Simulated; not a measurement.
# ZnPtC6N6, a composed functional: a self-consistent calculation at fixed positions

Program: an electronic-structure code (development build), plane waves with its own PAW datasets. The cell is strained, with displaced atoms. It was generated, and needn't be a real material.

## Input

Lengths are in Å, energies in eV and positions fractional. Keys for the starting density, mixing and convergence are left out.

```yaml
crystal:
  lattice:
    - [0.00020202, 5.15914762, 5.24924126]
    - [5.21571499, -0.00487154, 5.25431481]
    - [5.19746698, 5.14597317, 0.01337647]
  atoms:
    - { symbol: Zn, position: [0.49848858, 0.48545099, 0.50935595] }
    - { symbol: Pt, position: [0.99845601, 0.99377021, 0.00446809] }
    - { symbol: C, position: [0.21342833, 0.1820417, 0.7990247] }
    - { symbol: C, position: [0.80061554, 0.82997992, 0.17012034] }
    - { symbol: C, position: [0.80790903, 0.17938879, 0.17085248] }
    - { symbol: C, position: [0.17318753, 0.81001532, 0.82579778] }
    - { symbol: C, position: [0.18627951, 0.8020289, 0.19337665] }
    - { symbol: C, position: [0.80496869, 0.1968845, 0.81664054] }
    - { symbol: "N", position: [0.28779382, 0.29641603, 0.70281866] }
    - { symbol: "N", position: [0.684627, 0.71951546, 0.29453067] }
    - { symbol: "N", position: [0.72592327, 0.2947582, 0.27560368] }
    - { symbol: "N", position: [0.28548782, 0.69824414, 0.72432364] }
    - { symbol: "N", position: [0.31328423, 0.71449196, 0.30708359] }
    - { symbol: "N", position: [0.69978573, 0.30648994, 0.68932383] }
kpoints:
  mp_grid: { grid: [3, 3, 3], shift: [0.0, 0.0, 0.0] }
magnetization:
  spin_polarized: false
scf:
  occupations: { method: fermi_dirac }
  lower_state_search: "off"
hamiltonian:
  pseudopotentials: { kind: paw }
  xc: { exchange: { pbe: 0.71, b88: 0.29 }, correlation: lda }
basis:
  ecutwfc: 420
```

## Result

- Free energy: -19856.9848 eV per cell, -1418.3561 eV per atom (its zero depends on the PAW datasets)
- Energy extrapolated to zero smearing: -19856.9848 eV per cell
- Valence electrons: 84
- k-points at the start of the run: 14
- Spin: not polarised

Electrons near each atom are the smooth valence density's integral over a sphere (radii in Å: Zn 1.40, Pt 1.40, C 1.06, N 1.02). The spheres may overlap, only waves up to 11 Å⁻¹ are summed, and the values aren't ionic charges.

| Atom | Electrons |
|---|---|
| Zn 1 | 11.53 |
| Pt 2 | 18.32 |
| C 3 | 5.33 |
| C 4 | 4.69 |
| C 5 | 4.90 |
| C 6 | 5.05 |
| C 7 | 4.36 |
| C 8 | 4.56 |
| N 9 | 5.78 |
| N 10 | 5.24 |
| N 11 | 5.31 |
| N 12 | 5.46 |
| N 13 | 5.10 |
| N 14 | 5.26 |

Long-wave Fourier components of the smooth valence density, as its integral over the cell times exp(-iG·r), in electrons:

| h k l | d, Å | Re | Im |
|---|---|---|---|
| 0 1 0 | 6.017 | 5.32 | -0.12 |
| 1 0 0 | 6.010 | 4.17 | 0.09 |
| 1 1 1 | 6.010 | 4.12 | 0.49 |
| 0 0 1 | 5.989 | 5.88 | 0.34 |
| 1 1 0 | 5.245 | 43.4 | 1.57 |
| 0 1 1 | 5.206 | 43.6 | -0.51 |
| 1 0 1 | 5.155 | 44.3 | 0.74 |
| 1 2 1 | 3.702 | 14.1 | 0.38 |
| 1 0 -1 | 3.689 | 13.6 | 1.21 |
| 2 1 1 | 3.679 | 14.9 | 1.26 |
| 0 1 -1 | 3.674 | 14.4 | 3.70 |
| 1 -1 0 | 3.670 | 14.0 | -0.05 |
| 1 1 2 | 3.657 | 15.7 | 1.07 |
| 2 2 1 | 3.159 | 1.99 | 1.59 |

This state isn't known to be the ground state.
